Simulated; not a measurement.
# Nd2O2, PBEsol: a self-consistent calculation at fixed positions

Program: an electronic-structure code (development build), plane waves with its own PAW datasets. The cell is a known structure type with other elements put in, at an estimated volume. It was generated, and needn't be a real material.

## Input

Lengths are in Å, energies in eV and positions fractional. Keys for the starting density, mixing and convergence are left out.

```yaml
crystal:
  lattice:
    - [5.1529832, 2.5764916, 2.5764916]
    - [2.5764916, 5.1529832, 2.5764916]
    - [2.5764916, 2.5764916, 5.1529832]
  atoms:
    - { symbol: Nd, position: [0.0, 0.0, 0.0], spin: 4.0 }
    - { symbol: Nd, position: [0.5, 0.5, 0.5], spin: -4.0 }
    - { symbol: O, position: [0.25, 0.25, 0.25] }
    - { symbol: O, position: [0.75, 0.75, 0.75] }
kpoints:
  mp_grid: { grid: [6, 6, 6], shift: [0.0, 0.0, 0.0] }
magnetization:
  spin_polarized: true
scf:
  occupations: { method: fermi_dirac }
hamiltonian:
  pseudopotentials: { kind: paw }
  xc: pbesol
basis:
  ecutwfc: 420
```

## Result

- Free energy: -15599.4522 eV per cell, -3899.8630 eV per atom (its zero depends on the PAW datasets)
- Energy extrapolated to zero smearing: -15599.2415 eV per cell
- Valence electrons: 40
- k-points at the start of the run: 32
- Spin: collinear
- Total spin moment of the cell: about -7.3 μB

Electrons near each atom are the smooth valence density's integral over a sphere (radii in Å: Nd 1.40, O 0.95). The spheres may overlap, only waves up to 11 Å⁻¹ are summed, and the values aren't ionic charges. The spin moments are the program's own, from other spheres that don't overlap.

| Atom | Electrons | Spin moment, μB |
|---|---|---|
| Nd 1 | 11.63 | -3.30 |
| Nd 2 | 11.63 | -3.30 |
| O 3 | 5.58 | 0.07 |
| O 4 | 5.58 | 0.07 |

Long-wave Fourier components of the smooth valence density, as its integral over the cell times exp(-iG·r), in electrons:

| h k l | d, Å | Re | Im |
|---|---|---|---|
| 0 1 1 | 2.975 | 4.20 | 0.00 |
| 1 0 1 | 2.975 | 4.20 | 0.00 |
| 1 1 0 | 2.975 | 4.20 | 0.00 |
| 2 2 2 | 2.975 | 4.20 | 0.00 |
| 2 1 1 | 2.576 | 18.7 | 0.00 |
| 1 1 2 | 2.576 | 18.7 | 0.00 |
| 1 2 1 | 2.576 | 18.7 | 0.00 |
| 1 -1 0 | 1.822 | 10.0 | 0.00 |
| 1 0 -1 | 1.822 | 10.0 | 0.00 |
| 2 3 3 | 1.822 | 10.0 | 0.00 |
| 0 1 -1 | 1.822 | 10.0 | 0.00 |
| 3 2 3 | 1.822 | 10.0 | 0.00 |
| 3 3 2 | 1.822 | 10.0 | 0.00 |
| 0 0 2 | 1.554 | -1.13 | 0.00 |

This state isn't known to be the ground state. An open f shell has many self-consistent states, and a run often ends in a higher one.
